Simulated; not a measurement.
# Pb6H6Y2, r2SCAN: a self-consistent calculation at fixed positions

Program: an electronic-structure code (development build), plane waves with its own PAW datasets. The cell is a known structure type with other elements put in, at an estimated volume. It was generated, and needn't be a real material.

## Input

Lengths are in Å, energies in eV and positions fractional. Keys for the starting density, mixing and convergence are left out.

```yaml
crystal:
  lattice:
    - [7.977754, 0.0, 0.0]
    - [-3.988877, 6.908944, 0.0]
    - [0.0, 0.0, 4.515758]
  atoms:
    - { symbol: Pb, position: [0.3958, 0.3116, 0.25] }
    - { symbol: Pb, position: [0.0842, 0.3958, 0.75] }
    - { symbol: Pb, position: [0.6884, 0.0842, 0.25] }
    - { symbol: Pb, position: [0.6042, 0.6884, 0.75] }
    - { symbol: Pb, position: [0.9158, 0.6042, 0.25] }
    - { symbol: Pb, position: [0.3116, 0.9158, 0.75] }
    - { symbol: H, position: [0.258456, 0.143656, 0.25] }
    - { symbol: H, position: [0.1148, 0.258456, 0.75] }
    - { symbol: H, position: [0.856344, 0.1148, 0.25] }
    - { symbol: H, position: [0.741544, 0.856344, 0.75] }
    - { symbol: H, position: [0.8852, 0.741544, 0.25] }
    - { symbol: H, position: [0.143656, 0.8852, 0.75] }
    - { symbol: "Y", position: [0.33333, 0.66667, 0.25] }
    - { symbol: "Y", position: [0.66666, 0.33333, 0.75] }
kpoints:
  mp_grid: { grid: [3, 3, 4], shift: [0.0, 0.0, 0.0] }
magnetization:
  spin_polarized: false
scf:
  occupations: { method: fermi_dirac, width: 0.0346 }
  lower_state_search: "off"
hamiltonian:
  pseudopotentials: { kind: paw }
  xc: r2scan
basis:
  ecutwfc: 500
```

## Result

- Free energy: -79308.8148 eV per cell, -5664.9153 eV per atom (its zero depends on the PAW datasets)
- Energy extrapolated to zero smearing: -79308.8051 eV per cell
- Valence electrons: 112
- k-points at the start of the run: 9
- Spin: not polarised

Electrons near each atom are the smooth valence density's integral over a sphere (radii in Å: Pb 1.40, H 0.66, Y 1.40). The spheres may overlap, only waves up to 11 Å⁻¹ are summed, and the values aren't ionic charges.

| Atom | Electrons |
|---|---|
| Pb 1 | 12.66 |
| Pb 2 | 12.66 |
| Pb 3 | 12.66 |
| Pb 4 | 12.66 |
| Pb 5 | 12.66 |
| Pb 6 | 12.66 |
| H 7 | 1.11 |
| H 8 | 1.11 |
| H 9 | 1.11 |
| H 10 | 1.11 |
| H 11 | 1.11 |
| H 12 | 1.11 |
| Y 13 | 9.02 |
| Y 14 | 9.02 |

Long-wave Fourier components of the smooth valence density, as its integral over the cell times exp(-iG·r), in electrons:

| h k l | d, Å | Re | Im |
|---|---|---|---|
| 0 1 0 | 6.909 | -14.3 | 0.00 |
| 1 0 0 | 6.909 | -14.3 | 0.00 |
| 1 -1 0 | 6.909 | -14.3 | 0.00 |
| 2 -1 0 | 3.989 | -8.29 | 0.00 |
| 1 1 0 | 3.989 | -8.29 | 0.00 |
| 1 -2 0 | 3.989 | -8.29 | 0.00 |
| 0 1 1 | 3.780 | -4.44 | 0.00 |
| 0 1 -1 | 3.780 | 4.44 | 0.00 |
| 1 0 1 | 3.780 | 4.44 | 0.00 |
| 1 0 -1 | 3.780 | -4.44 | 0.00 |
| 1 -1 1 | 3.780 | -4.44 | 0.00 |
| 1 -1 -1 | 3.780 | 4.44 | 0.00 |
| 0 2 0 | 3.454 | -6.87 | 0.00 |
| 2 0 0 | 3.454 | -6.87 | 0.00 |

This state isn't known to be the ground state.
